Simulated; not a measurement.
# Y3Ag3Mg3, a composed functional: a self-consistent calculation at fixed positions

Program: an electronic-structure code (development build), plane waves with its own PAW datasets. The cell is a slab in vacuum. It was generated, and needn't be a real material.

## Input

Lengths are in Å, energies in eV and positions fractional. Keys for the starting density, mixing and convergence are left out.

```yaml
crystal:
  lattice:
    - [7.730402, 0.0, 0.0]
    - [3.759521, -6.701989, 0.0]
    - [0.0, 0.0, 19.39741973]
  atoms:
    - { symbol: "Y", position: [0.382478, 0.613128, 0.44895706] }
    - { symbol: "Y", position: [0.009715, 0.447298, 0.44462643] }
    - { symbol: "Y", position: [0.605917, 0.995771, 0.45131591] }
    - { symbol: Ag, position: [0.338257, 0.331987, 0.56179739] }
    - { symbol: Ag, position: [0.655114, 0.659801, 0.55855774] }
    - { symbol: Ag, position: [0.032282, 0.003336, 0.43820261] }
    - { symbol: Mg, position: [0.735333, 0.240393, 0.55109841] }
    - { symbol: Mg, position: [0.021866, 0.731263, 0.53835371] }
    - { symbol: Mg, position: [0.240326, 0.000494, 0.54061764] }
kpoints:
  mp_grid: { grid: [3, 3, 1], shift: [0.0, 0.5, 0.0] }
magnetization:
  spin_polarized: false
scf:
  occupations: { method: fermi_dirac, width: 0.1016 }
  lower_state_search: "off"
hamiltonian:
  pseudopotentials: { kind: paw }
  xc: { exchange: r2scan, correlation: pbe }
efield:
  axis: 3
  dipole_correction: true
basis:
  ecutwfc: 500
```

## Result

- Free energy: -40161.2853 eV per cell, -4462.3650 eV per atom (its zero depends on the PAW datasets)
- Energy extrapolated to zero smearing: -40161.1271 eV per cell
- Valence electrons: 120
- k-points at the start of the run: 5
- Spin: not polarised

Electrons near each atom are the smooth valence density's integral over a sphere (radii in Å: Y 1.40, Ag 1.40, Mg 1.40). The spheres may overlap, only waves up to 11 Å⁻¹ are summed, and the values aren't ionic charges.

| Atom | Electrons |
|---|---|
| Y 1 | 8.72 |
| Y 2 | 8.67 |
| Y 3 | 8.65 |
| Ag 4 | 18.02 |
| Ag 5 | 17.99 |
| Ag 6 | 18.08 |
| Mg 7 | 8.79 |
| Mg 8 | 8.94 |
| Mg 9 | 8.90 |

Long-wave Fourier components of the smooth valence density, as the integral over the cell of the density times exp(-iG·r), in electrons:

| h k l | d, Å | Re | Im |
|---|---|---|---|
| 0 0 1 | 19.397 | -111 | 4.48 |
| 0 0 2 | 9.699 | 87.9 | -8.88 |
| 1 0 0 | 6.742 | 2.03 | -6.30 |
| 0 1 0 | 6.702 | 1.68 | 2.39 |
| 1 1 0 | 6.651 | 4.45 | 0.11 |
| 0 0 3 | 6.466 | -55.4 | 12.8 |
| 1 0 1 | 6.368 | -3.61 | -4.38 |
| 1 0 -1 | 6.368 | -0.42 | 16.1 |
| 0 1 1 | 6.335 | 0.09 | -11.2 |
| 0 1 -1 | 6.335 | -3.71 | 6.09 |
| 1 1 1 | 6.291 | -5.13 | -6.99 |
| 1 1 -1 | 6.291 | -3.25 | 6.69 |
| 1 0 2 | 5.536 | 4.83 | 13.5 |
| 1 0 -2 | 5.536 | -0.86 | -22.9 |

This state isn't known to be the ground state.
